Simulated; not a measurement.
# STh, ωPBEh: a self-consistent calculation at fixed positions

Program: an electronic-structure code (development build), plane waves with its own PAW datasets. The cell is a known structure type with other elements put in, at an estimated volume. It was generated, and needn't be a real material.

## Input

Lengths are in Å, energies in eV and positions fractional. Keys for the starting density, mixing and convergence are left out.

```yaml
crystal:
  lattice:
    - [0.0, 2.815406, 2.815406]
    - [2.815406, 0.0, 2.815406]
    - [2.815406, 2.815406, 0.0]
  atoms:
    - { symbol: S, position: [0.5, 0.5, 0.5] }
    - { symbol: Th, position: [0.0, 0.0, 0.0] }
kpoints:
  mp_grid: { grid: [3, 3, 3], shift: [0, 0, 0] }
magnetization:
  spin_polarized: false
scf:
  occupations: { method: fermi_dirac }
hamiltonian:
  pseudopotentials: { kind: paw }
  xc: wpbeh
basis:
  ecutwfc: 420
```

## Result

The hybrid ran on the mesh above. Its free energy and density were then corrected to a 6×6×6 mesh, by adding the change that a PBE run showed between the two meshes.

- Free energy: -14128.7326 eV per cell, -7064.3663 eV per atom (its zero depends on the PAW datasets)
- Valence electrons: 18
- k-points at the start of the run: 4
- Spin: not polarised

Electrons near each atom are the smooth valence density's integral over a sphere (radii in Å: S 1.32, Th 1.40). The spheres may overlap, only waves up to 11 Å⁻¹ are summed, and the values aren't ionic charges.

| Atom | Electrons |
|---|---|
| S 1 | 5.68 |
| Th 2 | 8.60 |

Long-wave Fourier components of the smooth valence density, as its integral over the cell times exp(-iG·r), in electrons:

| h k l | d, Å | Re | Im |
|---|---|---|---|
| 0 0 1 | 3.251 | 1.41 | 0.00 |
| 0 1 0 | 3.251 | 1.41 | 0.00 |
| 1 0 0 | 3.251 | 1.41 | 0.00 |
| 1 1 1 | 3.251 | 1.41 | 0.00 |
| 0 1 1 | 2.815 | 5.60 | 0.00 |
| 1 0 1 | 2.815 | 5.60 | 0.00 |
| 1 1 0 | 2.815 | 5.60 | 0.00 |
| 0 1 -1 | 1.991 | 1.80 | 0.00 |
| 1 0 -1 | 1.991 | 1.80 | 0.00 |
| 1 1 2 | 1.991 | 1.80 | 0.00 |
| 1 2 1 | 1.991 | 1.80 | 0.00 |
| 1 -1 0 | 1.991 | 1.80 | 0.00 |
| 2 1 1 | 1.991 | 1.80 | 0.00 |
| 0 1 2 | 1.698 | 0.02 | 0.00 |

This state isn't known to be the ground state.
